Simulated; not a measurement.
# O7SrNb2Li2, r2SCAN: a self-consistent calculation at fixed positions

Program: an electronic-structure code (development build), plane waves with its own PAW datasets. The cell is strained, with displaced atoms. It was generated, and needn't be a real material.

## Input

Lengths are in Å, energies in eV and positions fractional. Keys for the starting density, mixing and convergence are left out.

```yaml
crystal:
  lattice:
    - [-2.74802, 2.641753, -0.055618]
    - [2.897571, -0.029484, 8.790813]
    - [2.830812, 2.724435, 0.011565]
  atoms:
    - { symbol: O, position: [0.285793, 0.578962, 0.691529] }
    - { symbol: O, position: [0.704004, 0.422242, 0.290411] }
    - { symbol: Sr, position: [0.013851, 0.00242, 0.958294] }
    - { symbol: O, position: [0.499056, 0.018047, 0.525875] }
    - { symbol: Nb, position: [0.396315, 0.778143, 0.625103] }
    - { symbol: Nb, position: [0.585342, 0.219995, 0.369136] }
    - { symbol: Li, position: [0.234093, 0.497622, 0.256562] }
    - { symbol: Li, position: [0.732817, 0.489919, 0.757297] }
    - { symbol: O, position: [0.091942, 0.214783, 0.340798] }
    - { symbol: O, position: [0.425021, 0.788471, 0.124439] }
    - { symbol: O, position: [0.86744, 0.774725, 0.629392] }
    - { symbol: O, position: [0.599242, 0.206733, 0.903861] }
kpoints:
  mp_grid: { grid: [5, 2, 5], shift: [0.0, 0.5, 0.0] }
magnetization:
  spin_polarized: false
scf:
  occupations: { method: fermi_dirac }
  lower_state_search: "off"
hamiltonian:
  pseudopotentials: { kind: paw }
  xc: r2scan
basis:
  ecutwfc: 500
```

## Result

- Free energy: -17086.5535 eV per cell, -1423.8795 eV per atom (its zero depends on the PAW datasets)
- Energy extrapolated to zero smearing: -17086.5535 eV per cell
- Valence electrons: 84
- k-points at the start of the run: 25
- Spin: not polarised

Electrons near each atom are the smooth valence density's integral over a sphere (radii in Å: O 0.95, Sr 1.40, Nb 1.40, Li 1.40). The spheres may overlap, only waves up to 11 Å⁻¹ are summed, and the values aren't ionic charges.

| Atom | Electrons |
|---|---|
| O 1 | 5.89 |
| O 2 | 5.90 |
| Sr 3 | 8.15 |
| O 4 | 5.98 |
| Nb 5 | 12.83 |
| Nb 6 | 13.28 |
| Li 7 | 3.29 |
| Li 8 | 3.24 |
| O 9 | 5.92 |
| O 10 | 5.85 |
| O 11 | 5.93 |
| O 12 | 5.89 |

Long-wave Fourier components of the smooth valence density, as the integral over the cell of the density times exp(-iG·r), in electrons:

| h k l | d, Å | Re | Im |
|---|---|---|---|
| 0 1 0 | 8.754 | 8.26 | -0.89 |
| 0 2 0 | 4.377 | -13.9 | -2.26 |
| 0 1 1 | 3.835 | -15.4 | 0.73 |
| 0 0 1 | 3.827 | -12.3 | 0.63 |
| 1 -1 0 | 3.743 | -12.4 | -0.34 |
| 1 0 0 | 3.699 | -16.2 | 0.31 |
| 0 2 1 | 3.265 | 11.2 | 4.13 |
| 0 1 -1 | 3.250 | 17.6 | -3.01 |
| 1 -2 0 | 3.232 | 15.3 | -1.51 |
| 1 1 0 | 3.148 | 10.3 | -0.38 |
| 0 3 0 | 2.918 | -13.5 | -3.02 |
| 1 -1 -1 | 2.788 | 8.47 | -0.34 |
| 1 0 1 | 2.682 | 8.19 | 1.02 |
| 1 -2 -1 | 2.676 | 0.73 | 0.92 |

This state isn't known to be the ground state.
